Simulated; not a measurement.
# ZrK2Br6, PBE: a self-consistent calculation at fixed positions

Program: an electronic-structure code (development build), plane waves with its own PAW datasets. The cell is a known structure type with other elements put in, then strained and with its atoms displaced. It was generated, and needn't be a real material.

## Input

Lengths are in Å, energies in eV and positions fractional. Keys for the starting density, mixing and convergence are left out.

```yaml
crystal:
  lattice:
    - [0.032149, 5.210974, 5.267208]
    - [5.534258, -0.184784, 5.484141]
    - [5.540027, 5.433675, -0.190552]
  atoms:
    - { symbol: Zr, position: [0.004946, 0.004761, 0.003859] }
    - { symbol: K, position: [0.24589, 0.254926, 0.261806] }
    - { symbol: K, position: [0.773981, 0.74435, 0.735025] }
    - { symbol: Br, position: [0.740801, 0.226122, 0.258068] }
    - { symbol: Br, position: [0.265237, 0.750307, 0.222521] }
    - { symbol: Br, position: [0.264202, 0.75202, 0.746288] }
    - { symbol: Br, position: [0.743942, 0.231815, 0.765884] }
    - { symbol: Br, position: [0.237141, 0.244857, 0.740504] }
    - { symbol: Br, position: [0.758343, 0.798941, 0.213972] }
kpoints:
  mp_grid: { grid: [3, 3, 3], shift: [0.0, 0.0, 0.5] }
magnetization:
  spin_polarized: false
scf:
  occupations: { method: gaussian, width: 0.012 }
  lower_state_search: "off"
hamiltonian:
  pseudopotentials: { kind: paw }
  xc: pbe
total_charge: 1
basis:
  ecutwfc: 420
```

## Result

- Free energy: -23974.2641 eV per cell, -2663.8071 eV per atom (its zero depends on the PAW datasets)
- Energy extrapolated to zero smearing: -23974.2630 eV per cell
- Valence electrons: 71
- k-points at the start of the run: 14
- Spin: not polarised

Electrons near each atom are the smooth valence density's integral over a sphere (radii in Å: Zr 1.40, K 1.40, Br 1.40). The spheres may overlap, only waves up to 11 Å⁻¹ are summed, and the values aren't ionic charges.

| Atom | Electrons |
|---|---|
| Zr 1 | 9.90 |
| K 2 | 7.76 |
| K 3 | 7.76 |
| Br 4 | 6.03 |
| Br 5 | 6.03 |
| Br 6 | 5.96 |
| Br 7 | 5.98 |
| Br 8 | 6.03 |
| Br 9 | 6.09 |

Long-wave Fourier components of the smooth valence density, as its integral over the cell times exp(-iG·r), in electrons:

| h k l | d, Å | Re | Im |
|---|---|---|---|
| 0 0 1 | 6.475 | 10.7 | -0.03 |
| 0 1 0 | 6.466 | 12.9 | -0.45 |
| 1 1 1 | 6.176 | 13.3 | -0.74 |
| 1 0 0 | 6.128 | 10.1 | -0.34 |
| 0 1 1 | 5.521 | 5.67 | -0.21 |
| 1 1 0 | 5.459 | 5.89 | 2.46 |
| 1 0 1 | 5.403 | 5.55 | 1.53 |
| 0 1 -1 | 3.993 | 12.1 | 2.70 |
| 1 2 1 | 3.892 | 11.9 | -0.41 |
| 1 1 2 | 3.876 | 11.2 | -1.02 |
| 1 0 -1 | 3.872 | 11.0 | -0.35 |
| 1 -1 0 | 3.848 | 11.0 | 1.84 |
| 2 1 1 | 3.704 | 11.0 | -2.51 |
| 1 2 0 | 3.365 | 6.40 | 0.49 |

This state isn't known to be the ground state.
